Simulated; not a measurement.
# Dy2Si4, r2SCAN: a self-consistent calculation at fixed positions

Program: an electronic-structure code (development build), plane waves with its own PAW datasets. The cell is a slab in vacuum. It was generated, and needn't be a real material.

## Input

Lengths are in Å, energies in eV and positions fractional. Keys for the starting density, mixing and convergence are left out.

```yaml
crystal:
  lattice:
    - [5.341252, 0.0, 0.0]
    - [2.610494, -4.640691, 0.0]
    - [0.0, 0.0, 19.57117199]
  atoms:
    - { symbol: Dy, position: [0.089784, 0.068419, 0.43431226], spin: 5.0 }
    - { symbol: Dy, position: [0.407542, 0.395313, 0.47759974], spin: 5.0 }
    - { symbol: Si, position: [0.882258, 0.85808, 0.56248752] }
    - { symbol: Si, position: [0.875166, 0.34545, 0.56568774] }
    - { symbol: Si, position: [0.745598, 0.689423, 0.44440395] }
    - { symbol: Si, position: [0.367964, 0.861225, 0.5594776] }
kpoints:
  mp_grid: { grid: [4, 4, 1], shift: [0.0, 0.0, 0.0] }
magnetization:
  spin_polarized: true
scf:
  occupations: { method: fermi_dirac, width: 0.0818 }
hamiltonian:
  pseudopotentials: { kind: paw }
  xc: r2scan
efield:
  axis: 3
  dipole_correction: true
basis:
  ecutwfc: 500
```

## Result

- Free energy: -23790.8690 eV per cell, -3965.1448 eV per atom (its zero depends on the PAW datasets)
- Energy extrapolated to zero smearing: -23790.7732 eV per cell
- Valence electrons: 56
- k-points at the start of the run: 10
- Spin: collinear
- Total spin moment of the cell: about 9.7 μB

Electrons near each atom are the smooth valence density's integral over a sphere (radii in Å: Dy 1.40, Si 1.40). The spheres may overlap, only waves up to 11 Å⁻¹ are summed, and the values aren't ionic charges. The spin moments are the program's own, from other spheres that don't overlap.

| Atom | Electrons | Spin moment, μB |
|---|---|---|
| Dy 1 | 17.96 | 4.64 |
| Dy 2 | 17.91 | 4.63 |
| Si 3 | 3.14 | -0.01 |
| Si 4 | 3.15 | 0.00 |
| Si 5 | 3.19 | -0.04 |
| Si 6 | 3.20 | 0.00 |

Long-wave Fourier components of the smooth valence density, as the integral over the cell of the density times exp(-iG·r), in electrons:

| h k l | d, Å | Re | Im |
|---|---|---|---|
| 0 0 1 | 19.571 | -52.0 | -7.49 |
| 0 0 2 | 9.786 | 41.2 | 13.9 |
| 0 0 3 | 6.524 | -27.0 | -18.2 |
| 0 0 4 | 4.893 | 13.1 | 20.2 |
| 1 0 0 | 4.655 | 1.83 | -13.3 |
| 0 1 0 | 4.641 | 2.54 | -12.4 |
| 1 1 0 | 4.603 | 12.2 | -1.54 |
| 1 0 1 | 4.529 | -4.98 | 10.1 |
| 1 0 -1 | 4.529 | 3.62 | 15.4 |
| 0 1 1 | 4.516 | -5.14 | 8.91 |
| 0 1 -1 | 4.516 | 2.29 | 15.0 |
| 1 1 1 | 4.481 | -14.1 | -2.78 |
| 1 1 -1 | 4.481 | -8.81 | 3.41 |
| 1 0 2 | 4.204 | 5.41 | -6.52 |

This state isn't known to be the ground state. An open f shell has many self-consistent states, and a run often ends in a higher one.
